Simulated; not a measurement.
# C4Tb2, PBE: a self-consistent calculation at fixed positions

Program: an electronic-structure code (development build), plane waves with its own PAW datasets. The cell is strained, with displaced atoms. It was generated, and needn't be a real material.

## Input

Lengths are in Å, energies in eV and positions fractional. Keys for the starting density, mixing and convergence are left out.

```yaml
crystal:
  lattice:
    - [-1.95168, 5.45964, 3.059697]
    - [3.687983, -0.009434, -0.110869]
    - [1.932811, 1.873334, -3.165918]
  atoms:
    - { symbol: C, position: [0.179978, 0.418281, 0.393638] }
    - { symbol: C, position: [0.722538, 0.411245, 0.913717] }
    - { symbol: C, position: [0.346476, 0.65076, 0.05197] }
    - { symbol: C, position: [0.805896, 0.629132, 0.577621] }
    - { symbol: Tb, position: [0.99011, 0.954098, 0.035656] }
    - { symbol: Tb, position: [0.484713, 0.964863, 0.507835] }
kpoints:
  mp_grid: { grid: [3, 6, 5], shift: [0.5, 0.5, 0.5] }
magnetization:
  spin_polarized: false
scf:
  occupations: { method: fermi_dirac }
  lower_state_search: "off"
hamiltonian:
  pseudopotentials: { kind: paw }
  xc: pbe
basis:
  ecutwfc: 420
```

## Result

- Free energy: -20880.1751 eV per cell, -3480.0292 eV per atom (its zero depends on the PAW datasets)
- Energy extrapolated to zero smearing: -20879.4884 eV per cell
- Valence electrons: 54
- k-points at the start of the run: 45
- Spin: not polarised

Electrons near each atom are the smooth valence density's integral over a sphere (radii in Å: C 1.06, Tb 1.40). The spheres may overlap, only waves up to 11 Å⁻¹ are summed, and the values aren't ionic charges.

| Atom | Electrons |
|---|---|
| C 1 | 3.71 |
| C 2 | 4.18 |
| C 3 | 3.77 |
| C 4 | 4.22 |
| Tb 5 | 17.00 |
| Tb 6 | 17.03 |

Long-wave Fourier components of the smooth valence density, as its integral over the cell times exp(-iG·r), in electrons:

| h k l | d, Å | Re | Im |
|---|---|---|---|
| 1 0 0 | 6.220 | 0.15 | 0.13 |
| 0 0 1 | 3.627 | 0.06 | -2.19 |
| 1 -1 -1 | 3.248 | 17.3 | -0.88 |
| 0 1 1 | 3.226 | -0.12 | -1.29 |
| 1 0 1 | 3.191 | 16.5 | -1.57 |
| 1 -1 0 | 3.155 | -0.72 | -0.96 |
| 2 0 0 | 3.110 | 17.1 | 4.95 |
| 0 1 0 | 3.080 | 15.7 | 7.27 |
| 1 0 -1 | 3.079 | 23.7 | 5.02 |
| 2 -1 -1 | 2.625 | -0.16 | -1.50 |
| 2 -1 0 | 2.606 | 28.3 | -1.99 |
| 1 1 1 | 2.590 | 27.8 | 2.74 |
| 1 1 0 | 2.484 | -0.26 | -0.79 |
| 2 0 1 | 2.410 | -0.44 | -1.89 |

This state isn't known to be the ground state.
